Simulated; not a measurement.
# OH2, a composed functional: a self-consistent calculation at fixed positions

Program: an electronic-structure code (development build), plane waves with its own PAW datasets. The system is an isolated atom, molecule or cluster in a periodic box.

## Input

Lengths are in Å, energies in eV and positions fractional. Keys for the starting density, mixing and convergence are left out.

```yaml
crystal:
  lattice:
    - [7.61729, 0.0, 0.0]
    - [0.0, 7.540125, 0.0]
    - [0.0, 0.0, 8.556928]
  atoms:
    - { symbol: O, position: [0.531571275, 0.526777437, 0.504680555] }
    - { symbol: H, position: [0.468428725, 0.504925744, 0.583009545] }
    - { symbol: H, position: [0.469498959, 0.473222563, 0.416990455] }
kpoints:
  mp_grid: { grid: [1, 1, 1], shift: [0, 0, 0] }
magnetization:
  spin_polarized: false
scf:
  occupations: { method: fermi_dirac, width: 0.0137 }
hamiltonian:
  pseudopotentials: { kind: paw }
  xc:
    exchange: pbe
    correlation: pbe
    exx: { coeff: 0.446, omega: 0.322 }
basis:
  ecutwfc: 420
```

## Result

- Free energy: -598.5195 eV per cell, -199.5065 eV per atom (its zero depends on the PAW datasets)
- Valence electrons: 8
- k-points at the start of the run: 1
- Spin: not polarised

Electrons near each atom are the smooth valence density's integral over a sphere (radii in Å: O 0.95, H 0.66). The spheres may overlap, only waves up to 11 Å⁻¹ are summed, and the values aren't ionic charges.

| Atom | Electrons |
|---|---|
| O 1 | 6.12 |
| H 2 | 1.46 |
| H 3 | 1.04 |

Long-wave Fourier components of the smooth valence density, as its integral over the cell times exp(-iG·r), in electrons:

| h k l | d, Å | Re | Im |
|---|---|---|---|
| 0 0 1 | 8.557 | -7.50 | 0.18 |
| 1 0 0 | 7.617 | -7.38 | 1.00 |
| 0 1 0 | 7.540 | -7.40 | 0.97 |
| 1 0 1 | 5.690 | 6.88 | -1.15 |
| 1 0 -1 | 5.690 | 6.96 | -0.81 |
| 0 1 1 | 5.657 | 6.88 | -1.11 |
| 0 1 -1 | 5.657 | 7.01 | -0.76 |
| 1 1 0 | 5.359 | 6.66 | -1.82 |
| 1 -1 0 | 5.359 | 7.02 | -0.03 |
| 1 1 1 | 4.542 | -6.15 | 1.94 |
| 1 1 -1 | 4.542 | -6.35 | 1.60 |
| 1 -1 1 | 4.542 | -6.63 | 0.20 |
| 1 -1 -1 | 4.542 | -6.57 | -0.11 |
| 0 0 2 | 4.279 | 6.20 | -0.33 |

This state isn't known to be the ground state.
